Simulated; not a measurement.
# F8Be6Sr2, r2SCAN: a self-consistent calculation at fixed positions

Program: an electronic-structure code (development build), plane waves with its own PAW datasets. The cell is a known structure type with other elements put in, then strained and with its atoms displaced. It was generated, and needn't be a real material.

## Input

Lengths are in Å, energies in eV and positions fractional. Keys for the starting density, mixing and convergence are left out.

```yaml
crystal:
  lattice:
    - [4.857314, 0.078595, -0.028477]
    - [-2.360592, 4.088611, -0.013537]
    - [-0.055329, -0.062314, 9.141399]
  atoms:
    - { symbol: F, position: [0.660559, 0.324749, 0.249842] }
    - { symbol: F, position: [0.345075, 0.66501, 0.75942] }
    - { symbol: Be, position: [0.014373, 0.99116, 0.001909] }
    - { symbol: Be, position: [0.001066, 0.999501, 0.486538] }
    - { symbol: F, position: [0.66983, 0.007542, 0.005736] }
    - { symbol: F, position: [0.342626, 0.31114, 0.497977] }
    - { symbol: F, position: [0.973307, 0.666059, 0.999423] }
    - { symbol: F, position: [0.664152, 0.033484, 0.501941] }
    - { symbol: F, position: [0.316336, 0.341028, 0.986079] }
    - { symbol: F, position: [0.003592, 0.657449, 0.50004] }
    - { symbol: Sr, position: [0.318498, 0.631925, 0.253742] }
    - { symbol: Sr, position: [0.672701, 0.331898, 0.744381] }
    - { symbol: Be, position: [0.305241, 0.646817, 0.574466] }
    - { symbol: Be, position: [0.321496, 0.644312, 0.920965] }
    - { symbol: Be, position: [0.675192, 0.331182, 0.072832] }
    - { symbol: Be, position: [0.681971, 0.307911, 0.434242] }
kpoints:
  mp_grid: { grid: [4, 4, 2], shift: [0.5, 0.5, 0.5] }
magnetization:
  spin_polarized: false
scf:
  occupations: { method: fermi_dirac }
  lower_state_search: "off"
hamiltonian:
  pseudopotentials: { kind: paw }
  xc: r2scan
basis:
  ecutwfc: 500
```

## Result

- Free energy: -14146.2115 eV per cell, -884.1382 eV per atom (its zero depends on the PAW datasets)
- Energy extrapolated to zero smearing: -14146.1230 eV per cell
- Valence electrons: 88
- k-points at the start of the run: 16
- Spin: not polarised

Electrons near each atom are the smooth valence density's integral over a sphere (radii in Å: F 0.96, Be 1.31, Sr 1.40). The spheres may overlap, only waves up to 11 Å⁻¹ are summed, and the values aren't ionic charges.

| Atom | Electrons |
|---|---|
| F 1 | 6.81 |
| F 2 | 6.85 |
| Be 3 | 4.46 |
| Be 4 | 3.52 |
| F 5 | 6.82 |
| F 6 | 6.84 |
| F 7 | 6.88 |
| F 8 | 6.90 |
| F 9 | 6.87 |
| F 10 | 6.86 |
| Sr 11 | 8.15 |
| Sr 12 | 8.16 |
| Be 13 | 3.06 |
| Be 14 | 4.36 |
| Be 15 | 3.58 |
| Be 16 | 4.76 |

Long-wave Fourier components of the smooth valence density, as its integral over the cell times exp(-iG·r), in electrons:

| h k l | d, Å | Re | Im |
|---|---|---|---|
| 0 0 1 | 9.140 | -0.22 | 0.31 |
| 0 0 2 | 4.570 | 15.3 | 1.38 |
| 1 0 0 | 4.245 | -11.2 | 0.55 |
| 1 -1 0 | 4.126 | -12.1 | -0.39 |
| 0 1 0 | 4.126 | -12.5 | -3.15 |
| 1 0 -1 | 3.876 | -0.29 | 0.88 |
| 1 0 1 | 3.826 | 1.89 | -0.39 |
| 0 1 -1 | 3.779 | 1.21 | 2.07 |
| 1 -1 -1 | 3.765 | 3.45 | 2.11 |
| 1 -1 1 | 3.756 | 1.11 | 2.27 |
| 0 1 1 | 3.742 | -2.29 | 2.22 |
| 1 0 -2 | 3.137 | 8.24 | 1.12 |
| 1 0 2 | 3.084 | 13.0 | 0.35 |
| 0 1 -2 | 3.083 | 11.2 | 0.31 |

This state isn't known to be the ground state.
